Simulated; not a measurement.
# Sr4Sb4Li4, r2SCAN: a self-consistent calculation at fixed positions

Program: an electronic-structure code (development build), plane waves with its own PAW datasets. The cell is a crystal's, with a point defect. It was generated, and needn't be a real material.

## Input

Lengths are in Å, energies in eV and positions fractional. Keys for the starting density, mixing and convergence are left out.

```yaml
crystal:
  lattice:
    - [8.169628, -0.000277, -0.024871]
    - [-0.000166, 4.851047, 0.003305]
    - [-0.026142, 0.005802, 8.477627]
  atoms:
    - { symbol: Sr, position: [0.989961, 0.247047, 0.291397] }
    - { symbol: Sr, position: [0.518508, 0.730669, 0.787927] }
    - { symbol: Sr, position: [0.482904, 0.273228, 0.221232] }
    - { symbol: Sr, position: [0.979308, 0.748499, 0.707042] }
    - { symbol: Sb, position: [0.322005, 0.753621, 0.429966] }
    - { symbol: Li, position: [0.158233, 0.261836, 0.90796] }
    - { symbol: Li, position: [0.860169, 0.732651, 0.089482] }
    - { symbol: Li, position: [0.662988, 0.236184, 0.590273] }
    - { symbol: Sb, position: [0.275009, 0.253758, 0.57731] }
    - { symbol: Sb, position: [0.228562, 0.763897, 0.090701] }
    - { symbol: Sb, position: [0.785275, 0.248425, 0.912416] }
    - { symbol: Li, position: [0.725323, 0.793617, 0.409142] }
kpoints:
  mp_grid: { grid: [3, 4, 2], shift: [0.5, 0.5, 0.0] }
magnetization:
  spin_polarized: false
scf:
  occupations: { method: fermi_dirac }
  lower_state_search: "off"
hamiltonian:
  pseudopotentials: { kind: paw }
  xc: r2scan
basis:
  ecutwfc: 500
```

## Result

- Free energy: -41044.6529 eV per cell, -3420.3877 eV per atom (its zero depends on the PAW datasets)
- Energy extrapolated to zero smearing: -41044.5603 eV per cell
- Valence electrons: 112
- k-points at the start of the run: 12
- Spin: not polarised

Electrons near each atom are the smooth valence density's integral over a sphere (radii in Å: Sr 1.40, Sb 1.40, Li 1.40). The spheres may overlap, only waves up to 11 Å⁻¹ are summed, and the values aren't ionic charges.

| Atom | Electrons |
|---|---|
| Sr 1 | 8.01 |
| Sr 2 | 8.02 |
| Sr 3 | 8.04 |
| Sr 4 | 8.02 |
| Sb 5 | 13.25 |
| Li 6 | 2.57 |
| Li 7 | 2.61 |
| Li 8 | 2.59 |
| Sb 9 | 13.26 |
| Sb 10 | 13.21 |
| Sb 11 | 13.21 |
| Li 12 | 2.61 |

Long-wave Fourier components of the smooth valence density, as the integral over the cell of the density times exp(-iG·r), in electrons:

| h k l | d, Å | Re | Im |
|---|---|---|---|
| 0 0 1 | 8.477 | -2.20 | 0.21 |
| 1 0 0 | 8.169 | -1.84 | -19.5 |
| 1 0 -1 | 5.901 | 19.7 | 15.7 |
| 1 0 1 | 5.865 | -4.84 | 18.6 |
| 0 1 0 | 4.851 | -0.23 | -0.10 |
| 0 0 2 | 4.239 | 4.58 | -0.17 |
| 0 1 1 | 4.213 | 1.79 | -0.84 |
| 0 1 -1 | 4.208 | -2.63 | 0.92 |
| 1 -1 0 | 4.171 | -14.2 | 3.01 |
| 1 1 0 | 4.171 | 16.9 | -3.24 |
| 2 0 0 | 4.085 | -18.3 | 13.8 |
| 1 0 -2 | 3.772 | 16.5 | -9.40 |
| 1 0 2 | 3.753 | -18.9 | -12.4 |
| 1 -1 -1 | 3.749 | -14.6 | -10.4 |

This state isn't known to be the ground state.
